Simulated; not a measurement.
# Ge2La2, r2SCAN: a self-consistent calculation at fixed positions

Program: an electronic-structure code (development build), plane waves with its own PAW datasets. The cell is a known structure type with other elements put in, at an estimated volume, with no exact symmetry. It was generated, and needn't be a real material.

## Input

Lengths are in Å, energies in eV and positions fractional. Keys for the starting density, mixing and convergence are left out.

```yaml
crystal:
  lattice:
    - [-4.37364943, -0.09025476, 0.09429692]
    - [-0.10595181, -5.10112328, -0.01447435]
    - [-0.07719416, 2.56758295, 5.9118103]
  atoms:
    - { symbol: Ge, position: [0.753691, 0.07742, 0.132948] }
    - { symbol: Ge, position: [0.249189, 0.943656, 0.866329] }
    - { symbol: La, position: [0.746203, 0.355112, 0.719602] }
    - { symbol: La, position: [0.236306, 0.656984, 0.269908] }
kpoints:
  mp_grid: { grid: [4, 4, 3], shift: [0.5, 0.0, 0.0] }
magnetization:
  spin_polarized: false
scf:
  occupations: { method: fermi_dirac, width: 0.1383 }
  lower_state_search: "off"
hamiltonian:
  pseudopotentials: { kind: paw }
  xc: r2scan
basis:
  ecutwfc: 500
```

## Result

- Free energy: -21137.9534 eV per cell, -5284.4884 eV per atom (its zero depends on the PAW datasets)
- Energy extrapolated to zero smearing: -21137.8289 eV per cell
- Valence electrons: 50
- k-points at the start of the run: 24
- Spin: not polarised

Electrons near each atom are the smooth valence density's integral over a sphere (radii in Å: Ge 1.40, La 1.40). The spheres may overlap, only waves up to 11 Å⁻¹ are summed, and the values aren't ionic charges.

| Atom | Electrons |
|---|---|
| Ge 1 | 12.82 |
| Ge 2 | 12.82 |
| La 3 | 8.08 |
| La 4 | 8.08 |

Long-wave Fourier components of the smooth valence density, as its integral over the cell times exp(-iG·r), in electrons:

| h k l | d, Å | Re | Im |
|---|---|---|---|
| 0 0 1 | 5.900 | 14.3 | -0.05 |
| 0 1 -1 | 4.692 | 11.8 | -0.79 |
| 0 1 0 | 4.668 | 13.5 | -1.12 |
| 1 0 0 | 4.368 | 0.71 | 0.02 |
| 1 0 1 | 3.586 | 6.02 | -1.01 |
| 1 0 -1 | 3.439 | -5.95 | 0.39 |
| 1 1 0 | 3.281 | 15.7 | -0.53 |
| 1 1 -1 | 3.231 | -14.3 | 0.72 |
| 1 -1 1 | 3.164 | 14.1 | 1.22 |
| 0 1 -2 | 3.125 | 12.7 | -1.13 |
| 1 -1 0 | 3.105 | -14.6 | -1.08 |
| 0 1 1 | 3.104 | 13.4 | -0.42 |
| 0 0 2 | 2.950 | -9.39 | -0.49 |
| 1 1 1 | 2.605 | 19.8 | -1.08 |

This state isn't known to be the ground state.
